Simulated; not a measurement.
# Ba2Cu2Ag2, a composed functional: a self-consistent calculation at fixed positions

Program: an electronic-structure code (development build), plane waves with its own PAW datasets. The cell is a known structure type with other elements put in, then strained and with its atoms displaced. It was generated, and needn't be a real material.

## Input

Lengths are in Å, energies in eV and positions fractional. Keys for the starting density, mixing and convergence are left out.

```yaml
crystal:
  lattice:
    - [2.203482, 3.863669, 0.032457]
    - [-2.245599, 3.887986, -0.001756]
    - [0.067178, 0.034803, 8.75942]
  atoms:
    - { symbol: Ba, position: [0.994812, 0.973384, 0.987509] }
    - { symbol: Ba, position: [0.056569, 0.954241, 0.50766] }
    - { symbol: Cu, position: [0.345426, 0.347012, 0.253099] }
    - { symbol: Cu, position: [0.623567, 0.67265, 0.766796] }
    - { symbol: Ag, position: [0.317478, 0.318144, 0.745286] }
    - { symbol: Ag, position: [0.669478, 0.663547, 0.241049] }
kpoints:
  mp_grid: { grid: [5, 5, 2], shift: [0.0, 0.0, 0.0] }
magnetization:
  spin_polarized: false
scf:
  occupations: { method: fermi_dirac }
  lower_state_search: "off"
hamiltonian:
  pseudopotentials: { kind: paw }
  xc:
    exchange: { pbe: { weight: 1.0, kappa: 0.998, mu: 0.2561 } }
    correlation: lyp
basis:
  ecutwfc: 420
```

## Result

- Free energy: -40496.0980 eV per cell, -6749.3497 eV per atom (its zero depends on the PAW datasets)
- Energy extrapolated to zero smearing: -40496.0365 eV per cell
- Valence electrons: 96
- k-points at the start of the run: 26
- Spin: not polarised

Electrons near each atom are the smooth valence density's integral over a sphere (radii in Å: Ba 1.40, Cu 1.40, Ag 1.40). The spheres may overlap, only waves up to 11 Å⁻¹ are summed, and the values aren't ionic charges.

| Atom | Electrons |
|---|---|
| Ba 1 | 7.42 |
| Ba 2 | 7.42 |
| Cu 3 | 18.50 |
| Cu 4 | 18.55 |
| Ag 5 | 18.25 |
| Ag 6 | 18.21 |

Long-wave Fourier components of the smooth valence density, as its integral over the cell times exp(-iG·r), in electrons:

| h k l | d, Å | Re | Im |
|---|---|---|---|
| 0 0 1 | 8.758 | 2.05 | 1.00 |
| 0 0 2 | 4.379 | -52.6 | 1.83 |
| 0 1 0 | 3.877 | -20.7 | 2.51 |
| 1 1 0 | 3.876 | -17.4 | -1.40 |
| 1 0 0 | 3.840 | -24.1 | -4.11 |
| 0 1 -1 | 3.557 | 1.11 | -1.41 |
| 1 1 1 | 3.555 | 6.11 | -2.32 |
| 1 0 1 | 3.539 | 0.44 | 3.49 |
| 1 1 -1 | 3.534 | -7.24 | -1.08 |
| 0 1 1 | 3.533 | -2.56 | 5.92 |
| 1 0 -1 | 3.495 | -2.27 | 4.86 |
| 0 0 3 | 2.920 | -4.66 | 1.80 |
| 0 1 -2 | 2.916 | 34.3 | 2.02 |
| 1 1 2 | 2.914 | 31.4 | 2.11 |

This state isn't known to be the ground state.
